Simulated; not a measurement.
# Li2N2O6, r2SCAN: a self-consistent calculation at fixed positions

Program: an electronic-structure code (development build), plane waves with its own PAW datasets. The cell is strained, with displaced atoms. It was generated, and needn't be a real material.

## Input

Lengths are in Å, energies in eV and positions fractional. Keys for the starting density, mixing and convergence are left out.

```yaml
crystal:
  lattice:
    - [1.852534, -4.21494, -0.007717]
    - [-0.003825, 2.517434, -3.790257]
    - [5.576875, -0.004978, 0.002356]
  atoms:
    - { symbol: Li, position: [0.007904, 0.012172, 0.013264] }
    - { symbol: Li, position: [0.000366, 0.49646, 0.509759] }
    - { symbol: "N", position: [0.487847, 0.73047, 0.774691] }
    - { symbol: "N", position: [0.480085, 0.231369, 0.263597] }
    - { symbol: O, position: [0.000687, 0.756636, 0.727478] }
    - { symbol: O, position: [0.501032, 0.2124, 0.754638] }
    - { symbol: O, position: [0.024517, 0.248732, 0.734461] }
    - { symbol: O, position: [0.03786, 0.271571, 0.236771] }
    - { symbol: O, position: [0.472229, 0.7563, 0.230553] }
    - { symbol: O, position: [0.991019, 0.756529, 0.232353] }
kpoints:
  mp_grid: { grid: [5, 5, 4], shift: [0.0, 0.0, 0.0] }
magnetization:
  spin_polarized: false
scf:
  occupations: { method: fermi_dirac }
  lower_state_search: "off"
hamiltonian:
  pseudopotentials: { kind: paw }
  xc: r2scan
basis:
  ecutwfc: 500
```

## Result

- Free energy: -4557.5662 eV per cell, -455.7566 eV per atom (its zero depends on the PAW datasets)
- Energy extrapolated to zero smearing: -4557.4085 eV per cell
- Valence electrons: 52
- k-points at the start of the run: 51
- Spin: not polarised

Electrons near each atom are the smooth valence density's integral over a sphere (radii in Å: Li 1.40, N 1.02, O 0.95). The spheres may overlap, only waves up to 11 Å⁻¹ are summed, and the values aren't ionic charges.

| Atom | Electrons |
|---|---|
| Li 1 | 6.19 |
| Li 2 | 6.11 |
| N 3 | 3.94 |
| N 4 | 3.95 |
| O 5 | 5.27 |
| O 6 | 5.27 |
| O 7 | 5.28 |
| O 8 | 5.29 |
| O 9 | 5.26 |
| O 10 | 5.29 |

Long-wave Fourier components of the smooth valence density, as its integral over the cell times exp(-iG·r), in electrons:

| h k l | d, Å | Re | Im |
|---|---|---|---|
| 0 0 1 | 4.934 | 0.83 | -0.07 |
| 1 -1 0 | 3.844 | -0.06 | 0.04 |
| 1 0 1 | 3.827 | -2.37 | -0.30 |
| 0 1 0 | 3.795 | 1.09 | -0.07 |
| 1 0 0 | 3.514 | 6.68 | -3.15 |
| 1 -1 1 | 3.485 | 6.37 | 0.99 |
| 0 1 1 | 3.467 | 6.58 | 1.52 |
| 1 -1 -1 | 2.720 | 1.35 | 1.38 |
| 1 0 2 | 2.695 | 1.10 | -2.09 |
| 0 1 -1 | 2.693 | 1.21 | 0.45 |
| 0 0 2 | 2.467 | -22.2 | -3.06 |
| 1 0 -1 | 2.385 | -0.03 | -0.07 |
| 0 1 2 | 2.363 | 0.38 | -0.09 |
| 1 -1 2 | 2.363 | 0.29 | -0.01 |

This state isn't known to be the ground state.
